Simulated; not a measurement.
# CoHfF6, r2SCAN: a self-consistent calculation at fixed positions

Program: an electronic-structure code (development build), plane waves with its own PAW datasets. The cell is a known structure type with other elements put in, at an estimated volume. It was generated, and needn't be a real material.

## Input

Lengths are in Å, energies in eV and positions fractional. Keys for the starting density, mixing and convergence are left out.

```yaml
crystal:
  lattice:
    - [5.453729, 0.0, 0.0]
    - [-2.726864, 4.723073, 0.0]
    - [-2.726864, 1.574358, 4.650207]
  atoms:
    - { symbol: Co, position: [0.0, 0.0, 0.0] }
    - { symbol: Hf, position: [0.5, 0.5, 0.5] }
    - { symbol: F, position: [0.168, 0.249, 0.252] }
    - { symbol: F, position: [0.751, 0.667, 0.252] }
    - { symbol: F, position: [0.333, 0.832, 0.252] }
    - { symbol: F, position: [0.832, 0.751, 0.748] }
    - { symbol: F, position: [0.249, 0.333, 0.748] }
    - { symbol: F, position: [0.667, 0.168, 0.748] }
kpoints:
  mp_grid: { grid: [4, 4, 4], shift: [0.0, 0.0, 0.5] }
magnetization:
  spin_polarized: false
scf:
  occupations: { method: fermi_dirac, width: 0.1368 }
  lower_state_search: "off"
hamiltonian:
  pseudopotentials: { kind: paw }
  xc: r2scan
basis:
  ecutwfc: 500
```

## Result

- Free energy: -25730.8085 eV per cell, -3216.3511 eV per atom (its zero depends on the PAW datasets)
- Energy extrapolated to zero smearing: -25730.6648 eV per cell
- Valence electrons: 85
- k-points at the start of the run: 12
- Spin: not polarised

Electrons near each atom are the smooth valence density's integral over a sphere (radii in Å: Co 1.39, Hf 1.40, F 0.96). The spheres may overlap, only waves up to 11 Å⁻¹ are summed, and the values aren't ionic charges.

| Atom | Electrons |
|---|---|
| Co 1 | 16.57 |
| Hf 2 | 24.39 |
| F 3 | 6.77 |
| F 4 | 6.77 |
| F 5 | 6.77 |
| F 6 | 6.77 |
| F 7 | 6.77 |
| F 8 | 6.77 |

Long-wave Fourier components of the smooth valence density, as the integral over the cell of the density times exp(-iG·r), in electrons:

| h k l | d, Å | Re | Im |
|---|---|---|---|
| 0 0 1 | 4.650 | -7.08 | 0.00 |
| 0 1 0 | 4.474 | -6.47 | 0.00 |
| 1 -1 -1 | 4.474 | -6.47 | 0.00 |
| 1 0 0 | 4.474 | -6.47 | 0.00 |
| 0 1 1 | 3.911 | 42.5 | 0.00 |
| 1 0 -1 | 3.911 | 42.5 | 0.00 |
| 1 -1 0 | 3.911 | 42.5 | 0.00 |
| 0 1 -1 | 2.806 | 20.8 | 0.00 |
| 1 0 1 | 2.806 | 20.8 | 0.00 |
| 1 -1 -2 | 2.806 | 20.8 | 0.00 |
| 1 1 0 | 2.727 | 15.3 | 0.00 |
| 1 -2 -1 | 2.727 | 15.3 | 0.00 |
| 2 -1 -1 | 2.727 | 15.3 | 0.00 |
| 0 1 2 | 2.402 | -3.87 | 0.00 |

This state isn't known to be the ground state. Spin polarisation was switched off, and a magnetic state may lie much lower.
